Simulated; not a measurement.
# Tb2Pt4, a composed functional: a self-consistent calculation at fixed positions

Program: an electronic-structure code (development build), plane waves with its own PAW datasets. The cell matches entry 1537898 of the Crystallography Open Database, at 1.000 times its volume per atom.

## Input

Lengths are in Å, energies in eV and positions fractional. Keys for the starting density, mixing and convergence are left out.

```yaml
crystal:
  lattice:
    - [0.0, 3.8090276, 3.8090276]
    - [3.8090276, 0.0, 3.8090276]
    - [3.8090276, 3.8090276, 0.0]
  atoms:
    - { symbol: Tb, position: [0.0, 0.0, 0.0] }
    - { symbol: Tb, position: [0.25, 0.25, 0.25] }
    - { symbol: Pt, position: [0.625, 0.625, 0.625] }
    - { symbol: Pt, position: [0.125, 0.625, 0.625] }
    - { symbol: Pt, position: [0.625, 0.625, 0.125] }
    - { symbol: Pt, position: [0.625, 0.125, 0.625] }
kpoints:
  mp_grid: { grid: [4, 4, 4], shift: [0.0, 0.0, 0.0] }
magnetization:
  spin_polarized: false
scf:
  occupations: { method: fermi_dirac }
  lower_state_search: standard
hamiltonian:
  pseudopotentials: { kind: paw }
  xc: { exchange: r2scan, correlation: pbesol }
basis:
  ecutwfc: 500
```

## Result

- Free energy: -70134.0635 eV per cell, -11689.0106 eV per atom (its zero depends on the PAW datasets)
- Energy extrapolated to zero smearing: -70133.9271 eV per cell
- Valence electrons: 110
- k-points at the start of the run: 36 (the crystal's symmetry wasn't imposed)
- Spin: not polarised

Electrons near each atom are the smooth valence density's integral over a sphere (radii in Å: Tb 1.40, Pt 1.40). The spheres may overlap, only waves up to 11 Å⁻¹ are summed, and the values aren't ionic charges.

| Atom | Electrons |
|---|---|
| Tb 1 | 16.84 |
| Tb 2 | 16.84 |
| Pt 3 | 17.22 |
| Pt 4 | 17.22 |
| Pt 5 | 17.22 |
| Pt 6 | 17.23 |

Long-wave Fourier components of the smooth valence density, as its integral over the cell times exp(-iG·r), in electrons:

| h k l | d, Å | Re | Im |
|---|---|---|---|
| 0 0 1 | 4.398 | -5.42 | 5.42 |
| 0 1 0 | 4.398 | -5.42 | 5.42 |
| 1 0 0 | 4.398 | -5.42 | 5.42 |
| 1 1 1 | 4.398 | -5.42 | -5.42 |
| 0 1 -1 | 2.693 | 21.1 | 0.00 |
| 1 0 -1 | 2.693 | 21.1 | 0.00 |
| 1 1 2 | 2.693 | 21.1 | 0.00 |
| 1 2 1 | 2.693 | 21.1 | 0.00 |
| 1 -1 0 | 2.693 | 21.1 | 0.00 |
| 2 1 1 | 2.693 | 21.1 | 0.00 |
| 0 1 2 | 2.297 | 20.4 | 20.4 |
| 0 2 1 | 2.297 | 20.4 | 20.4 |
| 1 0 2 | 2.297 | 20.4 | 20.4 |
| 1 1 -1 | 2.297 | 20.4 | -20.4 |

This state isn't known to be the ground state.
